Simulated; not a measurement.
# Mo4Li4S8, a composed functional: a self-consistent calculation at fixed positions

Program: an electronic-structure code (development build), plane waves with its own PAW datasets. The cell is strained, with displaced atoms. It was generated, and needn't be a real material.

## Input

Lengths are in Å, energies in eV and positions fractional. Keys for the starting density, mixing and convergence are left out.

```yaml
crystal:
  lattice:
    - [3.659156, 5.406741, -0.073363]
    - [-3.192203, 5.463055, 0.071876]
    - [-0.032346, 0.236317, 6.118789]
  atoms:
    - { symbol: Mo, position: [0.50887, 0.225449, 0.518925] }
    - { symbol: Mo, position: [0.491104, 0.775994, 0.488133] }
    - { symbol: Li, position: [0.0342, 0.714504, 0.009098] }
    - { symbol: Li, position: [0.968055, 0.281875, 0.989384] }
    - { symbol: Mo, position: [0.913343, 0.803178, 0.493676] }
    - { symbol: Mo, position: [0.078641, 0.189378, 0.503643] }
    - { symbol: S, position: [0.102277, 0.433215, 0.754128] }
    - { symbol: S, position: [0.896962, 0.560754, 0.24456] }
    - { symbol: S, position: [0.665444, 0.897016, 0.78684] }
    - { symbol: S, position: [0.337655, 0.099449, 0.21898] }
    - { symbol: S, position: [0.129432, 0.883374, 0.775285] }
    - { symbol: S, position: [0.867335, 0.120931, 0.226532] }
    - { symbol: S, position: [0.696755, 0.37921, 0.745269] }
    - { symbol: S, position: [0.302862, 0.624293, 0.256883] }
    - { symbol: Li, position: [0.544812, 0.19166, 0.009881] }
    - { symbol: Li, position: [0.463036, 0.80067, 0.992604] }
kpoints:
  mp_grid: { grid: [3, 3, 3], shift: [0.5, 0.0, 0.0] }
magnetization:
  spin_polarized: false
scf:
  occupations: { method: methfessel_paxton, width: 0.0227 }
  lower_state_search: "off"
hamiltonian:
  pseudopotentials: { kind: paw }
  xc: { exchange: rpbe, correlation: pbe }
basis:
  ecutwfc: 420
```

## Result

- Free energy: -27926.1666 eV per cell, -1745.3854 eV per atom (its zero depends on the PAW datasets)
- Energy extrapolated to zero smearing: -27926.1666 eV per cell
- Valence electrons: 116
- k-points at the start of the run: 14
- Spin: not polarised

Electrons near each atom are the smooth valence density's integral over a sphere (radii in Å: Mo 1.40, Li 1.40, S 1.32). The spheres may overlap, only waves up to 11 Å⁻¹ are summed, and the values aren't ionic charges.

| Atom | Electrons |
|---|---|
| Mo 1 | 12.64 |
| Mo 2 | 12.67 |
| Li 3 | 4.02 |
| Li 4 | 4.07 |
| Mo 5 | 12.97 |
| Mo 6 | 12.99 |
| S 7 | 5.60 |
| S 8 | 5.62 |
| S 9 | 5.72 |
| S 10 | 5.71 |
| S 11 | 5.58 |
| S 12 | 5.60 |
| S 13 | 5.52 |
| S 14 | 5.50 |
| Li 15 | 3.46 |
| Li 16 | 3.45 |

Long-wave Fourier components of the smooth valence density, as the integral over the cell of the density times exp(-iG·r), in electrons:

| h k l | d, Å | Re | Im |
|---|---|---|---|
| 0 0 1 | 6.117 | -33.7 | 0.26 |
| 1 0 0 | 5.888 | 3.18 | 0.73 |
| 0 1 0 | 5.701 | 11.5 | 0.10 |
| 1 1 0 | 5.433 | -6.53 | -0.49 |
| 0 1 1 | 4.265 | -6.33 | -0.10 |
| 1 0 -1 | 4.248 | 6.33 | 0.21 |
| 1 0 1 | 4.236 | -0.47 | -0.57 |
| 1 1 1 | 4.143 | 2.68 | 0.17 |
| 0 1 -1 | 4.082 | -8.80 | -0.06 |
| 1 1 -1 | 3.985 | 5.48 | 0.23 |
| 1 -1 0 | 3.423 | 0.34 | 0.17 |
| 2 1 0 | 3.250 | -7.88 | -0.85 |
| 1 2 0 | 3.155 | -1.47 | -1.07 |
| 0 0 2 | 3.058 | 17.5 | -0.17 |

This state isn't known to be the ground state.
